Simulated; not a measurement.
# Bi2Ti2O8, a composed functional: a self-consistent calculation at fixed positions

Program: an electronic-structure code (development build), plane waves with its own PAW datasets. The cell is a known structure type with other elements put in, at an estimated volume. It was generated, and needn't be a real material.

## Input

Lengths are in Å, energies in eV and positions fractional. Keys for the starting density, mixing and convergence are left out.

```yaml
crystal:
  lattice:
    - [3.850946, 0.0, 0.0]
    - [1.925473, -7.389956, 0.0]
    - [0.0, 0.0, -5.529146]
  atoms:
    - { symbol: Bi, position: [0.3183, 0.3634, 0.75] }
    - { symbol: Bi, position: [0.6817, 0.6366, 0.25] }
    - { symbol: Ti, position: [0.0819, 0.8362, 0.75] }
    - { symbol: Ti, position: [0.9181, 0.1638, 0.25] }
    - { symbol: O, position: [0.0, 0.0, 0.0] }
    - { symbol: O, position: [0.0, 0.0, 0.5] }
    - { symbol: O, position: [0.6105, 0.779, 0.75] }
    - { symbol: O, position: [0.3895, 0.221, 0.25] }
    - { symbol: O, position: [0.1763, 0.6474, 0.513] }
    - { symbol: O, position: [0.8237, 0.3526, 0.013] }
    - { symbol: O, position: [0.8237, 0.3526, 0.487] }
    - { symbol: O, position: [0.1763, 0.6474, 0.987] }
kpoints:
  mp_grid: { grid: [5, 3, 3], shift: [0.5, 0.5, 0.5] }
magnetization:
  spin_polarized: false
scf:
  occupations: { method: fermi_dirac }
  lower_state_search: "off"
hamiltonian:
  pseudopotentials: { kind: paw }
  xc: { exchange: { b88: 0.76, rpw86: 0.24 }, correlation: lda }
basis:
  ecutwfc: 420
```

## Result

- Free energy: -34785.0647 eV per cell, -2898.7554 eV per atom (its zero depends on the PAW datasets)
- Energy extrapolated to zero smearing: -34784.9196 eV per cell
- Valence electrons: 102
- k-points at the start of the run: 16
- Spin: not polarised

Electrons near each atom are the smooth valence density's integral over a sphere (radii in Å: Bi 1.40, Ti 1.40, O 0.95). The spheres may overlap, only waves up to 11 Å⁻¹ are summed, and the values aren't ionic charges.

| Atom | Electrons |
|---|---|
| Bi 1 | 12.48 |
| Bi 2 | 12.48 |
| Ti 3 | 12.46 |
| Ti 4 | 12.46 |
| O 5 | 5.76 |
| O 6 | 5.76 |
| O 7 | 5.65 |
| O 8 | 5.65 |
| O 9 | 5.69 |
| O 10 | 5.69 |
| O 11 | 5.69 |
| O 12 | 5.69 |

Long-wave Fourier components of the smooth valence density, as its integral over the cell times exp(-iG·r), in electrons:

| h k l | d, Å | Re | Im |
|---|---|---|---|
| 0 1 0 | 7.390 | -6.17 | 0.00 |
| 0 1 1 | 4.427 | -11.5 | 0.00 |
| 0 1 -1 | 4.427 | 11.5 | 0.00 |
| 1 0 0 | 3.727 | 18.0 | 0.00 |
| 1 1 0 | 3.727 | 18.0 | 0.00 |
| 0 2 0 | 3.695 | -15.3 | 0.00 |
| 1 0 1 | 3.090 | 17.3 | 0.00 |
| 1 0 -1 | 3.090 | -17.3 | 0.00 |
| 1 1 1 | 3.090 | -17.3 | 0.00 |
| 1 1 -1 | 3.090 | 17.3 | 0.00 |
| 0 2 1 | 3.072 | -30.7 | 0.00 |
| 0 2 -1 | 3.072 | 30.7 | 0.00 |
| 1 2 0 | 3.034 | 11.2 | 0.00 |
| 1 -1 0 | 3.034 | 11.2 | 0.00 |

This state isn't known to be the ground state.
